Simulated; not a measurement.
# FeSnCu2S4, PBE: a self-consistent calculation at fixed positions

Program: an electronic-structure code (development build), plane waves with its own PAW datasets. The cell is disordered. It was generated, and needn't be a real material.

## Input

Lengths are in Å, energies in eV and positions fractional. Keys for the starting density, mixing and convergence are left out.

```yaml
crystal:
  lattice:
    - [5.666029, -0.422294, 0.15041]
    - [-0.093498, 5.564593, -0.402994]
    - [0.616369, 0.210445, 5.161411]
  atoms:
    - { symbol: Fe, position: [0.90005, 0.219004, 0.69217] }
    - { symbol: Sn, position: [0.551887, 0.67298, 0.674238] }
    - { symbol: Cu, position: [0.735524, 0.370831, 0.222393] }
    - { symbol: Cu, position: [0.242486, 0.495941, 0.273827] }
    - { symbol: S, position: [0.544137, 0.905272, 0.158497] }
    - { symbol: S, position: [0.115035, 0.843756, 0.853342] }
    - { symbol: S, position: [0.418036, 0.212207, 0.86223] }
    - { symbol: S, position: [0.939124, 0.853863, 0.329273] }
kpoints:
  mp_grid: { grid: [3, 3, 4], shift: [0.5, 0.5, 0.5] }
magnetization:
  spin_polarized: false
scf:
  occupations: { method: fermi_dirac }
  lower_state_search: "off"
hamiltonian:
  pseudopotentials: { kind: paw }
  xc: pbe
basis:
  ecutwfc: 420
```

## Result

- Free energy: -27356.9458 eV per cell, -3419.6182 eV per atom (its zero depends on the PAW datasets)
- Energy extrapolated to zero smearing: -27356.7600 eV per cell
- Valence electrons: 92
- k-points at the start of the run: 18
- Spin: not polarised

Electrons near each atom are the smooth valence density's integral over a sphere (radii in Å: Fe 1.40, Sn 1.40, Cu 1.40, S 1.32). The spheres may overlap, only waves up to 11 Å⁻¹ are summed, and the values aren't ionic charges.

| Atom | Electrons |
|---|---|
| Fe 1 | 14.95 |
| Sn 2 | 12.06 |
| Cu 3 | 18.09 |
| Cu 4 | 18.06 |
| S 5 | 5.09 |
| S 6 | 5.09 |
| S 7 | 5.09 |
| S 8 | 5.06 |

Long-wave Fourier components of the smooth valence density, as the integral over the cell of the density times exp(-iG·r), in electrons:

| h k l | d, Å | Re | Im |
|---|---|---|---|
| 1 0 0 | 5.604 | -0.87 | 9.67 |
| 0 1 0 | 5.555 | -21.5 | -11.2 |
| 0 0 1 | 5.149 | -3.85 | -11.5 |
| 1 -1 0 | 4.133 | -7.98 | 16.4 |
| 1 0 1 | 4.085 | -8.49 | 0.07 |
| 0 1 -1 | 3.815 | 7.24 | -24.8 |
| 1 1 0 | 3.781 | 20.7 | -6.36 |
| 0 1 1 | 3.738 | 0.56 | 20.6 |
| 1 0 -1 | 3.554 | 1.33 | -3.44 |
| 1 -1 1 | 3.426 | -11.5 | -1.79 |
| 1 1 1 | 3.171 | 17.0 | 3.94 |
| 1 -1 -1 | 3.053 | 2.27 | -22.1 |
| 1 1 -1 | 2.938 | -21.6 | 1.87 |
| 2 0 0 | 2.802 | -13.5 | 2.03 |

This state isn't known to be the ground state. Spin polarisation was switched off, and a magnetic state may lie much lower.
